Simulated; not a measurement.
# Ca2W2O8, r2SCAN: a self-consistent calculation at fixed positions

Program: an electronic-structure code (development build), plane waves with its own PAW datasets. The cell is strained, with displaced atoms. It was generated, and needn't be a real material.

## Input

Lengths are in Å, energies in eV and positions fractional. Keys for the starting density, mixing and convergence are left out.

```yaml
crystal:
  lattice:
    - [0.000317, 5.302749, 0.000453]
    - [5.301491, 0.000317, 0.001346]
    - [2.649443, 2.651042, -5.752823]
  atoms:
    - { symbol: Ca, position: [0.883797, 0.634669, 0.745827] }
    - { symbol: Ca, position: [0.118851, 0.371228, 0.25065] }
    - { symbol: W, position: [0.374219, 0.121132, 0.761794] }
    - { symbol: W, position: [0.617078, 0.872138, 0.244853] }
    - { symbol: O, position: [0.229982, 0.36955, 0.577569] }
    - { symbol: O, position: [0.888661, 0.21203, 0.06286] }
    - { symbol: O, position: [0.703572, 0.053077, 0.589953] }
    - { symbol: O, position: [0.565668, 0.70844, 0.084382] }
    - { symbol: O, position: [0.769374, 0.638735, 0.425757] }
    - { symbol: O, position: [0.135926, 0.801611, 0.921546] }
    - { symbol: O, position: [0.303039, 0.944721, 0.423472] }
    - { symbol: O, position: [0.429606, 0.284554, 0.918009] }
kpoints:
  mp_grid: { grid: [4, 4, 3], shift: [0.5, 0.5, 0.0] }
magnetization:
  spin_polarized: false
scf:
  occupations: { method: fermi_dirac }
  lower_state_search: "off"
hamiltonian:
  pseudopotentials: { kind: paw }
  xc: r2scan
basis:
  ecutwfc: 500
```

## Result

- Free energy: -28999.5693 eV per cell, -2416.6308 eV per atom (its zero depends on the PAW datasets)
- Energy extrapolated to zero smearing: -28999.5693 eV per cell
- Valence electrons: 96
- k-points at the start of the run: 24
- Spin: not polarised

Electrons near each atom are the smooth valence density's integral over a sphere (radii in Å: Ca 1.40, W 1.40, O 0.95). The spheres may overlap, only waves up to 11 Å⁻¹ are summed, and the values aren't ionic charges.

| Atom | Electrons |
|---|---|
| Ca 1 | 8.40 |
| Ca 2 | 8.38 |
| W 3 | 13.98 |
| W 4 | 13.68 |
| O 5 | 5.76 |
| O 6 | 5.70 |
| O 7 | 5.78 |
| O 8 | 5.85 |
| O 9 | 5.76 |
| O 10 | 5.82 |
| O 11 | 5.80 |
| O 12 | 5.88 |

Long-wave Fourier components of the smooth valence density, as its integral over the cell times exp(-iG·r), in electrons:

| h k l | d, Å | Re | Im |
|---|---|---|---|
| 0 0 1 | 5.754 | 1.06 | 0.95 |
| 1 0 0 | 4.816 | -7.80 | -1.15 |
| 0 1 0 | 4.816 | 7.86 | 0.50 |
| 1 0 1 | 4.816 | 8.62 | -0.18 |
| 0 1 1 | 4.814 | 8.64 | -0.01 |
| 1 1 1 | 3.749 | -3.48 | -0.55 |
| 1 -1 0 | 3.749 | 1.47 | 0.52 |
| 1 1 0 | 3.142 | -27.5 | -1.25 |
| 1 -1 1 | 3.141 | 27.1 | -0.39 |
| 1 -1 -1 | 3.141 | -26.3 | 0.25 |
| 1 1 2 | 3.141 | 27.2 | -0.97 |
| 0 1 -1 | 3.108 | -8.32 | -1.92 |
| 1 0 -1 | 3.108 | -7.52 | -1.18 |
| 1 0 2 | 3.108 | 11.1 | -0.63 |

This state isn't known to be the ground state.
